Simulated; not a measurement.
# Fe2P2O7, LDA +U: a self-consistent calculation at fixed positions

Program: an electronic-structure code (development build), plane waves with its own PAW datasets. The cell matches entry 2300034 of the Crystallography Open Database, at 0.975 times its volume per atom.

## Input

Lengths are in Å, energies in eV and positions fractional. Keys for the starting density, mixing and convergence are left out.

```yaml
crystal:
  lattice:
    - [3.11136763, 4.18368546, 0.0]
    - [3.47523189, -4.18368546, 0.0]
    - [1.06310671, 0.07970747, -4.32745438]
  atoms:
    - { symbol: Fe, position: [0.3197, 0.6995, 0.517], spin: 4.0 }
    - { symbol: Fe, position: [0.6803, 0.3005, 0.483], spin: -4.0 }
    - { symbol: P, position: [0.7878, 0.789, 0.9101] }
    - { symbol: P, position: [0.2122, 0.211, 0.0899] }
    - { symbol: O, position: [0.0, 0.0, 0.0] }
    - { symbol: O, position: [0.3795, 0.3701, 0.7852] }
    - { symbol: O, position: [0.6205, 0.6299, 0.2148] }
    - { symbol: O, position: [0.9379, 0.6405, 0.7259] }
    - { symbol: O, position: [0.0621, 0.3595, 0.2741] }
    - { symbol: O, position: [0.6272, 0.9218, 0.7218] }
    - { symbol: O, position: [0.3728, 0.0782, 0.2782] }
kpoints:
  mp_grid: { grid: [4, 4, 4], shift: [0.0, 0.0, 0.0] }
magnetization:
  spin_polarized: true
scf:
  occupations: { method: fermi_dirac }
  lower_state_search: "off"
hamiltonian:
  pseudopotentials: { kind: paw }
  xc: lda
  hubbard:
    projectors: all-electron-ortho-atomic
    sites: [{ species: Fe, l: d, u: 3.84, j: 0.56 }]
basis:
  ecutwfc: 420
```

## Result

- Free energy: -14178.5134 eV per cell, -1288.9558 eV per atom (its zero depends on the PAW datasets)
- Energy extrapolated to zero smearing: -14178.5134 eV per cell
- Valence electrons: 84
- k-points at the start of the run: 36
- Spin: collinear
- Total spin moment of the cell: about 0.0 μB

Electrons near each atom are the smooth valence density's integral over a sphere (radii in Å: Fe 1.40, P 1.39, O 0.95). The spheres may overlap, only waves up to 11 Å⁻¹ are summed, and the values aren't ionic charges. The spin moments are the program's own, from other spheres that don't overlap.

| Atom | Electrons | Spin moment, μB |
|---|---|---|
| Fe 1 | 15.40 | 3.33 |
| Fe 2 | 15.40 | -3.33 |
| P 3 | 10.30 | 0.00 |
| P 4 | 10.30 | 0.00 |
| O 5 | 6.13 | 0.00 |
| O 6 | 5.94 | -0.01 |
| O 7 | 5.94 | 0.01 |
| O 8 | 5.94 | 0.02 |
| O 9 | 5.94 | -0.02 |
| O 10 | 5.92 | 0.00 |
| O 11 | 5.92 | 0.00 |

Long-wave Fourier components of the smooth valence density, as its integral over the cell times exp(-iG·r), in electrons:

| h k l | d, Å | Re | Im |
|---|---|---|---|
| 0 1 0 | 5.196 | -6.47 | 0.00 |
| 1 0 0 | 4.968 | -10.2 | 0.00 |
| 0 0 1 | 4.327 | -17.5 | 0.00 |
| 1 -1 0 | 4.183 | -4.12 | 0.00 |
| 0 1 1 | 3.672 | 1.44 | 0.00 |
| 1 0 1 | 3.637 | 10.4 | 0.00 |
| 1 1 0 | 3.195 | 7.52 | 0.00 |
| 0 1 -1 | 3.061 | 18.9 | 0.00 |
| 1 -1 1 | 3.036 | 25.1 | 0.00 |
| 1 0 -1 | 2.985 | 16.0 | 0.00 |
| 1 -1 -1 | 2.980 | 27.1 | 0.00 |
| 1 1 1 | 2.926 | -32.9 | 0.00 |
| 1 -2 0 | 2.601 | 14.9 | 0.00 |
| 0 2 0 | 2.598 | -12.2 | 0.00 |

This state isn't known to be the ground state.
